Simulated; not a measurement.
# Pt3Sb3Mn9W3Sn3, r2SCAN +U: a self-consistent calculation at fixed positions

Program: an electronic-structure code (development build), plane waves with its own PAW datasets. The cell is a stack of two films. It was generated, and needn't be a real material.

## Input

Lengths are in Å, energies in eV and positions fractional. Keys for the starting density, mixing and convergence are left out.

```yaml
crystal:
  lattice:
    - [4.41808, 2.0e-05, 3.0e-05]
    - [-2.209022, 3.826112, -0.000203]
    - [0.000151, -0.001086, 22.098974]
  atoms:
    - { symbol: Pt, position: [0.142765, 0.007518, 0.084233] }
    - { symbol: Pt, position: [0.830731, 0.358783, 0.226882] }
    - { symbol: Pt, position: [0.518799, 0.720736, 0.40149] }
    - { symbol: Sb, position: [0.452881, 0.647524, 0.045983] }
    - { symbol: Sb, position: [0.082746, 0.998198, 0.196088] }
    - { symbol: Sb, position: [0.808883, 0.301434, 0.357443] }
    - { symbol: Mn, position: [0.830206, 0.372563, 0.112719] }
    - { symbol: Mn, position: [0.497125, 0.693068, 0.28045] }
    - { symbol: Mn, position: [0.147071, 0.01037, 0.444353] }
    - { symbol: Mn, position: [0.112136, 0.629833, 0.646362] }
    - { symbol: Mn, position: [0.770155, 0.003054, 0.807802] }
    - { symbol: Mn, position: [0.448082, 0.287982, 0.981154] }
    - { symbol: Mn, position: [0.756858, 0.974927, 0.553193] }
    - { symbol: Mn, position: [0.352188, 0.233513, 0.718338] }
    - { symbol: Mn, position: [0.076357, 0.614238, 0.889098] }
    - { symbol: W, position: [0.353068, 0.207324, 0.594047] }
    - { symbol: W, position: [0.063065, 0.568666, 0.759061] }
    - { symbol: W, position: [0.667016, 0.924255, 0.933672] }
    - { symbol: Sn, position: [0.070009, 0.612825, 0.514531] }
    - { symbol: Sn, position: [0.769141, 0.982187, 0.688778] }
    - { symbol: Sn, position: [0.355085, 0.246405, 0.836308] }
kpoints:
  mp_grid: { grid: [5, 5, 1], shift: [0.0, 0.0, 0.5] }
magnetization:
  spin_polarized: false
scf:
  occupations: { method: fermi_dirac }
  lower_state_search: "off"
hamiltonian:
  pseudopotentials: { kind: paw }
  xc: r2scan
  hubbard:
    projectors: all-electron-ortho-atomic
    sites: [{ species: Mn, l: d, u_eff: 1.01 }]
basis:
  ecutwfc: 500
```

## Result

- Free energy: -141523.1831 eV per cell, -6739.1992 eV per atom (its zero depends on the PAW datasets)
- Energy extrapolated to zero smearing: -141522.9131 eV per cell
- Valence electrons: 318
- k-points at the start of the run: 13
- Spin: not polarised

Electrons near each atom are the smooth valence density's integral over a sphere (radii in Å: Pt 1.40, Sb 1.40, Mn 1.40, W 1.40, Sn 1.40). The spheres may overlap, only waves up to 11 Å⁻¹ are summed, and the values aren't ionic charges.

| Atom | Electrons |
|---|---|
| Pt 1 | 17.35 |
| Pt 2 | 17.24 |
| Pt 3 | 17.13 |
| Sb 4 | 13.59 |
| Sb 5 | 13.37 |
| Sb 6 | 13.17 |
| Mn 7 | 14.47 |
| Mn 8 | 14.14 |
| Mn 9 | 14.49 |
| Mn 10 | 14.78 |
| Mn 11 | 14.96 |
| Mn 12 | 14.94 |
| Mn 13 | 14.65 |
| Mn 14 | 14.99 |
| Mn 15 | 14.52 |
| W 16 | 12.31 |
| W 17 | 12.49 |
| W 18 | 12.30 |
| Sn 19 | 12.58 |
| Sn 20 | 12.64 |
| Sn 21 | 12.55 |

Eigenvalues of the Hubbard occupation matrices (for one spin):

- Mn 7 3d: 0.33 0.40 0.49 0.85 0.87
- Mn 8 3d: 0.18 0.19 0.79 0.86 0.90
- Mn 9 3d: 0.21 0.36 0.74 0.79 0.87
- Mn 10 3d: 0.39 0.41 0.72 0.74 0.77
- Mn 11 3d: 0.42 0.44 0.73 0.74 0.75
- Mn 12 3d: 0.36 0.49 0.65 0.75 0.79
- Mn 13 3d: 0.40 0.45 0.70 0.71 0.74
- Mn 14 3d: 0.40 0.41 0.74 0.74 0.77
- Mn 15 3d: 0.38 0.40 0.68 0.77 0.77

Long-wave Fourier components of the smooth valence density, as its integral over the cell times exp(-iG·r), in electrons:

| h k l | d, Å | Re | Im |
|---|---|---|---|
| 0 0 1 | 22.099 | 3.39 | 13.4 |
| 0 0 2 | 11.050 | -6.76 | -8.19 |
| 0 0 3 | 7.366 | -1.71 | -11.9 |
| 0 0 4 | 5.525 | -3.09 | -0.33 |
| 0 0 5 | 4.420 | 2.75 | -12.8 |
| 1 0 0 | 3.826 | 11.2 | -3.00 |
| 1 -1 0 | 3.826 | -6.29 | 8.08 |
| 0 1 0 | 3.826 | 12.5 | -5.85 |
| 1 0 -1 | 3.770 | -28.2 | -2.65 |
| 0 1 -1 | 3.770 | -11.9 | -27.6 |
| 1 -1 1 | 3.770 | 5.11 | -12.1 |
| 1 0 1 | 3.770 | 9.95 | 0.15 |
| 1 -1 -1 | 3.770 | 8.27 | -15.4 |
| 0 1 1 | 3.770 | -4.33 | -5.24 |

This state isn't known to be the ground state.
